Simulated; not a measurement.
# F4S4Hg6, r2SCAN: a self-consistent calculation at fixed positions

Program: an electronic-structure code (development build), plane waves with its own PAW datasets. The cell is strained, with displaced atoms. It was generated, and needn't be a real material.

## Input

Lengths are in Å, energies in eV and positions fractional. Keys for the starting density, mixing and convergence are left out.

```yaml
crystal:
  lattice:
    - [-4.015368, 4.099666, 3.899059]
    - [4.212964, -4.211517, 4.208506]
    - [3.931519, 4.127668, -4.01091]
  atoms:
    - { symbol: F, position: [0.074873, 0.064112, 0.115571] }
    - { symbol: F, position: [0.527847, 0.008588, 0.427585] }
    - { symbol: F, position: [0.40474, 0.475183, 0.941059] }
    - { symbol: F, position: [0.059703, 0.43013, 0.494391] }
    - { symbol: S, position: [0.559167, 0.545721, 0.572444] }
    - { symbol: S, position: [0.447774, 0.995934, 0.917108] }
    - { symbol: S, position: [0.940723, 0.496484, 0.042524] }
    - { symbol: S, position: [0.064898, 0.987852, 0.526738] }
    - { symbol: Hg, position: [0.247431, 0.578021, 0.31873] }
    - { symbol: Hg, position: [0.741296, 0.934375, 0.182224] }
    - { symbol: Hg, position: [0.380796, 0.255125, 0.577479] }
    - { symbol: Hg, position: [0.140849, 0.700603, 0.895265] }
    - { symbol: Hg, position: [0.607229, 0.324134, 0.230319] }
    - { symbol: Hg, position: [0.923065, 0.19937, 0.778651] }
kpoints:
  mp_grid: { grid: [3, 3, 3], shift: [0.5, 0.5, 0.0] }
magnetization:
  spin_polarized: false
scf:
  occupations: { method: fermi_dirac }
  lower_state_search: "off"
hamiltonian:
  pseudopotentials: { kind: paw }
  xc: r2scan
basis:
  ecutwfc: 500
```

## Result

- Free energy: -89825.9904 eV per cell, -6416.1422 eV per atom (its zero depends on the PAW datasets)
- Energy extrapolated to zero smearing: -89825.9904 eV per cell
- Valence electrons: 172
- k-points at the start of the run: 14
- Spin: not polarised

Electrons near each atom are the smooth valence density's integral over a sphere (radii in Å: F 0.96, S 1.32, Hg 1.40). The spheres may overlap, only waves up to 11 Å⁻¹ are summed, and the values aren't ionic charges.

| Atom | Electrons |
|---|---|
| F 1 | 6.66 |
| F 2 | 6.67 |
| F 3 | 6.67 |
| F 4 | 6.68 |
| S 5 | 5.70 |
| S 6 | 5.53 |
| S 7 | 5.83 |
| S 8 | 5.48 |
| Hg 9 | 18.79 |
| Hg 10 | 18.43 |
| Hg 11 | 19.06 |
| Hg 12 | 18.58 |
| Hg 13 | 18.65 |
| Hg 14 | 18.61 |

Long-wave Fourier components of the smooth valence density, as its integral over the cell times exp(-iG·r), in electrons:

| h k l | d, Å | Re | Im |
|---|---|---|---|
| 0 1 0 | 5.883 | -7.17 | -22.8 |
| 0 1 -1 | 5.849 | -3.43 | 19.4 |
| 1 -1 0 | 5.841 | -11.0 | 15.2 |
| 0 0 1 | 5.728 | 1.85 | -14.1 |
| 1 0 0 | 5.695 | -0.63 | -14.4 |
| 1 0 -1 | 5.606 | 2.36 | -8.66 |
| 1 -1 1 | 4.112 | -6.01 | 4.19 |
| 1 -1 -1 | 4.068 | -13.7 | 2.08 |
| 1 1 -1 | 4.049 | -6.03 | -1.17 |
| 1 -2 1 | 3.425 | -14.2 | -30.8 |
| 1 -2 0 | 3.418 | 24.6 | 24.5 |
| 0 2 -1 | 3.414 | -18.6 | 29.9 |
| 0 1 1 | 3.343 | 13.1 | 17.6 |
| 1 1 0 | 3.331 | 16.6 | 37.2 |

This state isn't known to be the ground state.
